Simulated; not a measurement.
# Bi2IO4LuF, PBE: a self-consistent calculation at fixed positions

Program: an electronic-structure code (development build), plane waves with its own PAW datasets. The cell is a crystal's, with a point defect. It was generated, and needn't be a real material.

## Input

Lengths are in Å, energies in eV and positions fractional. Keys for the starting density, mixing and convergence are left out.

```yaml
crystal:
  lattice:
    - [3.945047, -0.071851, 0.004488]
    - [-0.071851, 3.976135, -0.041052]
    - [0.011064, -0.101206, 9.476779]
  atoms:
    - { symbol: Bi, position: [0.517329, 0.473357, 0.728016] }
    - { symbol: Bi, position: [0.526491, 0.485994, 0.243159] }
    - { symbol: I, position: [0.03177, 0.011066, 0.506028] }
    - { symbol: O, position: [0.535661, 0.977264, 0.838559] }
    - { symbol: O, position: [0.013593, 0.476809, 0.870636] }
    - { symbol: O, position: [0.479328, 0.006707, 0.133368] }
    - { symbol: O, position: [0.993566, 0.508409, 0.151086] }
    - { symbol: Lu, position: [0.022424, 0.983134, 0.997744] }
    - { symbol: F, position: [0.978092, 0.854264, 0.264747] }
kpoints:
  mp_grid: { grid: [5, 5, 2], shift: [0.0, 0.5, 0.5] }
magnetization:
  spin_polarized: false
scf:
  occupations: { method: fermi_dirac }
  lower_state_search: "off"
hamiltonian:
  pseudopotentials: { kind: paw }
  xc: pbe
basis:
  ecutwfc: 420
```

## Result

- Free energy: -50116.4768 eV per cell, -5568.4974 eV per atom (its zero depends on the PAW datasets)
- Energy extrapolated to zero smearing: -50116.4117 eV per cell
- Valence electrons: 103
- k-points at the start of the run: 25
- Spin: not polarised

Electrons near each atom are the smooth valence density's integral over a sphere (radii in Å: Bi 1.40, I 1.40, O 0.95, Lu 1.40, F 0.96). The spheres may overlap, only waves up to 11 Å⁻¹ are summed, and the values aren't ionic charges.

| Atom | Electrons |
|---|---|
| Bi 1 | 12.65 |
| Bi 2 | 12.89 |
| I 3 | 15.10 |
| O 4 | 5.65 |
| O 5 | 5.63 |
| O 6 | 5.72 |
| O 7 | 5.74 |
| Lu 8 | 22.87 |
| F 9 | 6.74 |

Long-wave Fourier components of the smooth valence density, as its integral over the cell times exp(-iG·r), in electrons:

| h k l | d, Å | Re | Im |
|---|---|---|---|
| 0 0 1 | 9.475 | 20.3 | -5.82 |
| 0 0 2 | 4.738 | 1.45 | -3.42 |
| 0 1 0 | 3.974 | 16.0 | 3.49 |
| 1 0 0 | 3.943 | 18.0 | -1.44 |
| 0 1 -1 | 3.692 | 2.16 | 4.25 |
| 1 0 1 | 3.643 | 8.64 | -6.43 |
| 1 0 -1 | 3.638 | 7.68 | 5.42 |
| 0 1 1 | 3.637 | 12.8 | 0.69 |
| 0 0 3 | 3.158 | -5.39 | 7.42 |
| 0 1 -2 | 3.076 | 40.4 | -3.86 |
| 1 0 2 | 3.033 | 37.1 | -3.42 |
| 1 0 -2 | 3.028 | 38.7 | -12.0 |
| 0 1 2 | 3.014 | 37.2 | 0.88 |
| 1 -1 0 | 2.851 | 26.8 | -11.4 |

This state isn't known to be the ground state.
